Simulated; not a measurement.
# Nb2B2O8, a composed functional: a self-consistent calculation at fixed positions

Program: an electronic-structure code (development build), plane waves with its own PAW datasets. The cell is a slab in vacuum. It was generated, and needn't be a real material.

## Input

Lengths are in Å, energies in eV and positions fractional. Keys for the starting density, mixing and convergence are left out.

```yaml
crystal:
  lattice:
    - [6.16202, 0.0, 0.0]
    - [-0.162245, 5.563645, 0.0]
    - [0.0, 0.0, 19.06067347]
  atoms:
    - { symbol: Nb, position: [0.670768, 0.226188, 0.44594437] }
    - { symbol: Nb, position: [0.134332, 0.975622, 0.44924955] }
    - { symbol: B, position: [0.164339, 0.467353, 0.45522707] }
    - { symbol: B, position: [0.657837, 0.721525, 0.45025889] }
    - { symbol: O, position: [0.979832, 0.294938, 0.44979107] }
    - { symbol: O, position: [0.650554, 0.530593, 0.5095799] }
    - { symbol: O, position: [0.337023, 0.294995, 0.4471716] }
    - { symbol: O, position: [0.161305, 0.041411, 0.55405563] }
    - { symbol: O, position: [0.8365, 0.890617, 0.45338142] }
    - { symbol: O, position: [0.168431, 0.638483, 0.50790648] }
    - { symbol: O, position: [0.467997, 0.882387, 0.44766024] }
    - { symbol: O, position: [0.677646, 0.113403, 0.5530495] }
kpoints:
  mp_grid: { grid: [3, 3, 1], shift: [0.5, 0.0, 0.0] }
magnetization:
  spin_polarized: false
scf:
  occupations: { method: fermi_dirac }
  lower_state_search: "off"
hamiltonian:
  pseudopotentials: { kind: paw }
  xc:
    exchange: { pbe: { weight: 1.0, kappa: 0.684, mu: 0.2686 } }
    correlation: pbe
efield:
  axis: 3
  dipole_correction: true
  amplitude: 0.078
basis:
  ecutwfc: 420
```

## Result

- Free energy: -14032.8235 eV per cell, -1169.4020 eV per atom (its zero depends on the PAW datasets)
- Energy extrapolated to zero smearing: -14032.7799 eV per cell
- Valence electrons: 80
- k-points at the start of the run: 5
- Spin: not polarised

Electrons near each atom are the smooth valence density's integral over a sphere (radii in Å: Nb 1.40, B 1.15, O 0.95). The spheres may overlap, only waves up to 11 Å⁻¹ are summed, and the values aren't ionic charges.

| Atom | Electrons |
|---|---|
| Nb 1 | 11.54 |
| Nb 2 | 11.75 |
| B 3 | 4.63 |
| B 4 | 4.12 |
| O 5 | 5.93 |
| O 6 | 5.59 |
| O 7 | 5.84 |
| O 8 | 5.32 |
| O 9 | 5.94 |
| O 10 | 5.73 |
| O 11 | 5.76 |
| O 12 | 5.28 |

Long-wave Fourier components of the smooth valence density, as the integral over the cell of the density times exp(-iG·r), in electrons:

| h k l | d, Å | Re | Im |
|---|---|---|---|
| 0 0 1 | 19.061 | -75.5 | -12.5 |
| 0 0 2 | 9.530 | 62.9 | 22.5 |
| 0 0 3 | 6.354 | -45.2 | -28.4 |
| 1 0 0 | 6.159 | 1.83 | 0.82 |
| 1 0 1 | 5.861 | -1.58 | -0.85 |
| 1 0 -1 | 5.861 | -2.01 | -0.63 |
| 0 1 0 | 5.564 | 14.8 | -9.90 |
| 0 1 1 | 5.341 | -15.4 | 7.10 |
| 0 1 -1 | 5.341 | -11.3 | 10.7 |
| 1 0 2 | 5.173 | 1.32 | 0.80 |
| 1 0 -2 | 5.173 | 2.04 | 0.24 |
| 0 1 2 | 4.805 | 13.2 | -2.78 |
| 0 1 -2 | 4.805 | 5.69 | -9.52 |
| 0 0 4 | 4.765 | 25.5 | 29.8 |

This state isn't known to be the ground state.
